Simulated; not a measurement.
# Au2, revPBE: a self-consistent calculation at fixed positions

Program: an electronic-structure code (development build), plane waves with its own PAW datasets. The cell is a known structure type with other elements put in, then strained and with its atoms displaced. It was generated, and needn't be a real material.

## Input

Lengths are in Å, energies in eV and positions fractional. Keys for the starting density, mixing and convergence are left out.

```yaml
crystal:
  lattice:
    - [1.820447, 2.998037, 0.034678]
    - [-1.816445, 2.995726, 0.043778]
    - [-0.014978, 0.074553, 6.10446]
  atoms:
    - { symbol: Au, position: [0.260402, 0.315347, 0.278484] }
    - { symbol: Au, position: [0.626002, 0.598298, 0.733377] }
kpoints:
  mp_grid: { grid: [6, 6, 3], shift: [0.0, 0.5, 0.5] }
magnetization:
  spin_polarized: false
scf:
  occupations: { method: methfessel_paxton, width: 0.0898 }
  lower_state_search: "off"
hamiltonian:
  pseudopotentials: { kind: paw }
  xc: revpbe
basis:
  ecutwfc: 420
```

## Result

- Free energy: -26316.5754 eV per cell, -13158.2877 eV per atom (its zero depends on the PAW datasets)
- Energy extrapolated to zero smearing: -26316.5752 eV per cell
- Valence electrons: 38
- k-points at the start of the run: 54
- Spin: not polarised

Electrons near each atom are the smooth valence density's integral over a sphere (radii in Å: Au 1.40). The spheres may overlap, only waves up to 11 Å⁻¹ are summed, and the values aren't ionic charges.

| Atom | Electrons |
|---|---|
| Au 1 | 17.46 |
| Au 2 | 17.46 |

Long-wave Fourier components of the smooth valence density, as its integral over the cell times exp(-iG·r), in electrons:

| h k l | d, Å | Re | Im |
|---|---|---|---|
| 0 0 1 | 6.103 | -4.73 | 0.18 |
| 1 0 0 | 3.111 | -9.27 | -3.46 |
| 0 1 0 | 3.107 | -14.6 | -4.07 |
| 0 0 2 | 3.051 | -22.7 | 1.70 |
| 1 1 0 | 2.996 | -8.51 | -6.18 |
| 0 1 1 | 2.789 | -14.5 | -3.45 |
| 1 0 1 | 2.782 | -17.5 | -5.80 |
| 1 0 -1 | 2.762 | 19.3 | 8.01 |
| 0 1 -1 | 2.750 | 17.6 | 5.63 |
| 1 1 1 | 2.717 | 16.8 | 11.3 |
| 1 1 -1 | 2.663 | -13.5 | -10.6 |
| 0 1 2 | 2.196 | 13.3 | 2.66 |
| 1 0 2 | 2.188 | 10.2 | 2.97 |
| 1 0 -2 | 2.169 | 2.05 | 0.94 |

This state isn't known to be the ground state.
